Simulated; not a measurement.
# Ru2LiO6Ag3, PBE: a self-consistent calculation at fixed positions

Program: an electronic-structure code (development build), plane waves with its own PAW datasets. The cell matches entry 7700109 of the Crystallography Open Database, at 0.988 times its volume per atom.

## Input

Lengths are in Å, energies in eV and positions fractional. Keys for the starting density, mixing and convergence are left out.

```yaml
crystal:
  lattice:
    - [2.60205269, 4.49895852, 0.0]
    - [2.60205269, -4.49895852, 0.0]
    - [1.76050706, 0.0, -6.25650796]
  atoms:
    - { symbol: Ru, position: [0.3337, 0.6663, 0.0], spin: 2.0 }
    - { symbol: Ru, position: [0.6663, 0.3337, 0.0], spin: 2.0 }
    - { symbol: Li, position: [0.0, 0.0, 0.0] }
    - { symbol: O, position: [0.39, 0.39, 0.848] }
    - { symbol: O, position: [0.61, 0.61, 0.152] }
    - { symbol: O, position: [0.7214, 0.0746, 0.836] }
    - { symbol: O, position: [0.9254, 0.2786, 0.164] }
    - { symbol: O, position: [0.2786, 0.9254, 0.164] }
    - { symbol: O, position: [0.0746, 0.7214, 0.836] }
    - { symbol: Ag, position: [0.8234, 0.1766, 0.5] }
    - { symbol: Ag, position: [0.1766, 0.8234, 0.5] }
    - { symbol: Ag, position: [0.5, 0.5, 0.5] }
kpoints:
  mp_grid: { grid: [4, 4, 3], shift: [0.0, 0.0, 0.5] }
magnetization:
  spin_polarized: true
scf:
  occupations: { method: cold, width: 0.0121 }
hamiltonian:
  pseudopotentials: { kind: paw }
  xc: pbe
basis:
  ecutwfc: 420
```

## Result

- Free energy: -38132.5740 eV per cell, -3177.7145 eV per atom (its zero depends on the PAW datasets)
- Energy extrapolated to zero smearing: -38132.5741 eV per cell
- Valence electrons: 128
- k-points at the start of the run: 17
- Spin: collinear
- Total spin moment of the cell: about 4.0 μB

Electrons near each atom are the smooth valence density's integral over a sphere (radii in Å: Ru 1.40, Li 1.40, O 0.95, Ag 1.40). The spheres may overlap, only waves up to 11 Å⁻¹ are summed, and the values aren't ionic charges. The spin moments are the program's own, from other spheres that don't overlap.

| Atom | Electrons | Spin moment, μB |
|---|---|---|
| Ru 1 | 15.84 | 1.08 |
| Ru 2 | 15.84 | 1.08 |
| Li 3 | 3.71 | 0.01 |
| O 4 | 5.72 | 0.16 |
| O 5 | 5.72 | 0.16 |
| O 6 | 5.71 | 0.12 |
| O 7 | 5.71 | 0.12 |
| O 8 | 5.71 | 0.12 |
| O 9 | 5.71 | 0.12 |
| Ag 10 | 18.11 | 0.02 |
| Ag 11 | 18.11 | 0.02 |
| Ag 12 | 18.03 | 0.02 |

Long-wave Fourier components of the smooth valence density, as the integral over the cell of the density times exp(-iG·r), in electrons:

| h k l | d, Å | Re | Im |
|---|---|---|---|
| 0 0 1 | 6.256 | -2.76 | 0.00 |
| 1 -1 0 | 4.499 | -15.4 | 0.00 |
| 0 1 0 | 4.377 | -12.2 | 0.00 |
| 1 0 0 | 4.377 | -12.2 | 0.00 |
| 0 1 1 | 4.067 | -8.01 | 0.00 |
| 1 0 1 | 4.067 | -8.01 | 0.00 |
| 1 -1 1 | 3.653 | -6.25 | 0.00 |
| 1 -1 -1 | 3.653 | -6.25 | 0.00 |
| 0 1 -1 | 3.244 | -7.99 | 0.00 |
| 1 0 -1 | 3.244 | -7.99 | 0.00 |
| 0 0 2 | 3.128 | 49.0 | 0.00 |
| 0 1 2 | 2.889 | -8.24 | 0.00 |
| 1 0 2 | 2.889 | -8.24 | 0.00 |
| 1 1 1 | 2.579 | -31.4 | 0.00 |

This state isn't known to be the ground state.
